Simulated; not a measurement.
# O8Al4Ca2, r2SCAN: a self-consistent calculation at fixed positions

Program: an electronic-structure code (development build), plane waves with its own PAW datasets. The cell is strained, with displaced atoms. It was generated, and needn't be a real material.

## Input

Lengths are in Å, energies in eV and positions fractional. Keys for the starting density, mixing and convergence are left out.

```yaml
crystal:
  lattice:
    - [5.414641, -0.154206, 0.05064]
    - [-0.104433, 3.725303, 0.067441]
    - [-1.291427, 0.162566, 6.843929]
  atoms:
    - { symbol: O, position: [0.632144, 0.245897, 0.070414] }
    - { symbol: O, position: [0.358466, 0.752258, 0.923724] }
    - { symbol: O, position: [0.149403, 0.225273, 0.072567] }
    - { symbol: O, position: [0.863857, 0.744483, 0.934583] }
    - { symbol: Al, position: [0.357909, 0.265868, 0.896718] }
    - { symbol: Al, position: [0.65099, 0.770467, 0.100554] }
    - { symbol: Ca, position: [0.739898, 0.254426, 0.437113] }
    - { symbol: Ca, position: [0.270789, 0.745732, 0.578926] }
    - { symbol: O, position: [0.541797, 0.244238, 0.697103] }
    - { symbol: O, position: [0.460858, 0.772015, 0.310097] }
    - { symbol: O, position: [0.068805, 0.262251, 0.688978] }
    - { symbol: O, position: [0.933327, 0.741758, 0.299007] }
    - { symbol: Al, position: [0.846095, 0.257046, 0.882619] }
    - { symbol: Al, position: [0.14882, 0.746046, 0.131982] }
kpoints:
  mp_grid: { grid: [4, 5, 3], shift: [0.5, 0.0, 0.5] }
magnetization:
  spin_polarized: false
scf:
  occupations: { method: gaussian, width: 0.0113 }
  lower_state_search: "off"
hamiltonian:
  pseudopotentials: { kind: paw }
  xc: r2scan
total_charge: 1
basis:
  ecutwfc: 500
```

## Result

- Free energy: -10385.2973 eV per cell, -741.8070 eV per atom (its zero depends on the PAW datasets)
- Energy extrapolated to zero smearing: -10385.2970 eV per cell
- Valence electrons: 79
- k-points at the start of the run: 30
- Spin: not polarised

Electrons near each atom are the smooth valence density's integral over a sphere (radii in Å: O 0.95, Al 1.40, Ca 1.40). The spheres may overlap, only waves up to 11 Å⁻¹ are summed, and the values aren't ionic charges.

| Atom | Electrons |
|---|---|
| O 1 | 6.02 |
| O 2 | 5.97 |
| O 3 | 5.94 |
| O 4 | 5.97 |
| Al 5 | 4.83 |
| Al 6 | 4.66 |
| Ca 7 | 8.62 |
| Ca 8 | 8.65 |
| O 9 | 5.80 |
| O 10 | 5.76 |
| O 11 | 5.78 |
| O 12 | 5.84 |
| Al 13 | 3.84 |
| Al 14 | 4.12 |

Long-wave Fourier components of the smooth valence density, as its integral over the cell times exp(-iG·r), in electrons:

| h k l | d, Å | Re | Im |
|---|---|---|---|
| 0 0 1 | 6.852 | 3.58 | 0.57 |
| 1 0 0 | 5.325 | -2.57 | -0.36 |
| 1 0 -1 | 4.613 | -6.71 | 0.33 |
| 1 0 1 | 3.889 | 8.45 | -0.90 |
| 0 1 0 | 3.719 | 0.67 | 0.03 |
| 0 0 2 | 3.426 | 5.41 | -1.08 |
| 0 1 1 | 3.320 | 7.17 | -0.67 |
| 0 1 -1 | 3.219 | -5.15 | 1.53 |
| 1 0 -2 | 3.142 | 9.46 | 1.36 |
| 1 -1 0 | 3.122 | -11.1 | -0.95 |
| 1 -1 -1 | 2.995 | 11.7 | -1.03 |
| 1 1 0 | 2.981 | 8.46 | -0.36 |
| 1 1 -1 | 2.805 | -8.57 | -0.28 |
| 1 -1 1 | 2.708 | 8.74 | -2.56 |

This state isn't known to be the ground state.
